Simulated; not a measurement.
# NiHO2, a composed functional: a self-consistent calculation at fixed positions

Program: an electronic-structure code (development build), plane waves with its own PAW datasets. The cell is a known structure type with other elements put in, then strained and with its atoms displaced. It was generated, and needn't be a real material.

## Input

Lengths are in Å, energies in eV and positions fractional. Keys for the starting density, mixing and convergence are left out.

```yaml
crystal:
  lattice:
    - [1.333103, 2.302785, -0.006925]
    - [-1.350181, 2.312644, 0.015503]
    - [-0.035158, -1.529453, 4.75147]
  atoms:
    - { symbol: Ni, position: [0.520336, 0.485195, 0.477504], spin: 2.0 }
    - { symbol: H, position: [0.927985, 0.013217, 0.021018] }
    - { symbol: O, position: [0.223856, 0.202463, 0.679541] }
    - { symbol: O, position: [0.768621, 0.726493, 0.287328] }
kpoints:
  mp_grid: { grid: [8, 8, 4], shift: [0, 0, 0] }
magnetization:
  spin_polarized: true
scf:
  occupations: { method: gaussian, width: 0.2581 }
hamiltonian:
  pseudopotentials: { kind: paw }
  xc:
    exchange: pbe
    correlation: pbe
    exx: { coeff: 0.466, omega: 0.134 }
basis:
  ecutwfc: 420
```

## Result

- Free energy: -6980.9147 eV per cell, -1745.2287 eV per atom (its zero depends on the PAW datasets)
- Energy extrapolated to zero smearing: -6980.9147 eV per cell
- Valence electrons: 31
- k-points at the start of the run: 132
- Spin: collinear
- Total spin moment of the cell: about -1.0 μB

Electrons near each atom are the smooth valence density's integral over a sphere (radii in Å: Ni 1.38, H 0.66, O 0.95). The spheres may overlap, only waves up to 11 Å⁻¹ are summed, and the values aren't ionic charges. The spin moments are the program's own, from other spheres that don't overlap.

| Atom | Electrons | Spin moment, μB |
|---|---|---|
| Ni 1 | 20.25 | -0.80 |
| H 2 | 0.24 | -0.06 |
| O 3 | 5.87 | -0.06 |
| O 4 | 5.93 | -0.02 |

Long-wave Fourier components of the smooth valence density, as its integral over the cell times exp(-iG·r), in electrons:

| h k l | d, Å | Re | Im |
|---|---|---|---|
| 0 0 1 | 4.754 | -18.4 | -2.62 |
| 0 0 2 | 2.377 | 5.84 | 2.01 |
| 0 1 0 | 2.303 | -10.8 | -1.00 |
| 1 0 0 | 2.278 | -10.2 | 1.57 |
| 1 1 -1 | 2.277 | -10.3 | 2.23 |
| 1 0 -1 | 2.208 | 4.21 | -2.31 |
| 0 1 -1 | 2.201 | 4.79 | -1.33 |
| 1 1 0 | 2.198 | 4.85 | -1.98 |
| 0 1 1 | 1.964 | 15.2 | 4.04 |
| 1 1 -2 | 1.934 | 14.9 | -2.87 |
| 1 0 1 | 1.929 | 15.4 | 0.85 |
| 1 0 -2 | 1.807 | -6.04 | 3.40 |
| 1 1 1 | 1.797 | -6.75 | -0.03 |
| 0 1 -2 | 1.789 | -6.28 | 1.87 |

This state isn't known to be the ground state.
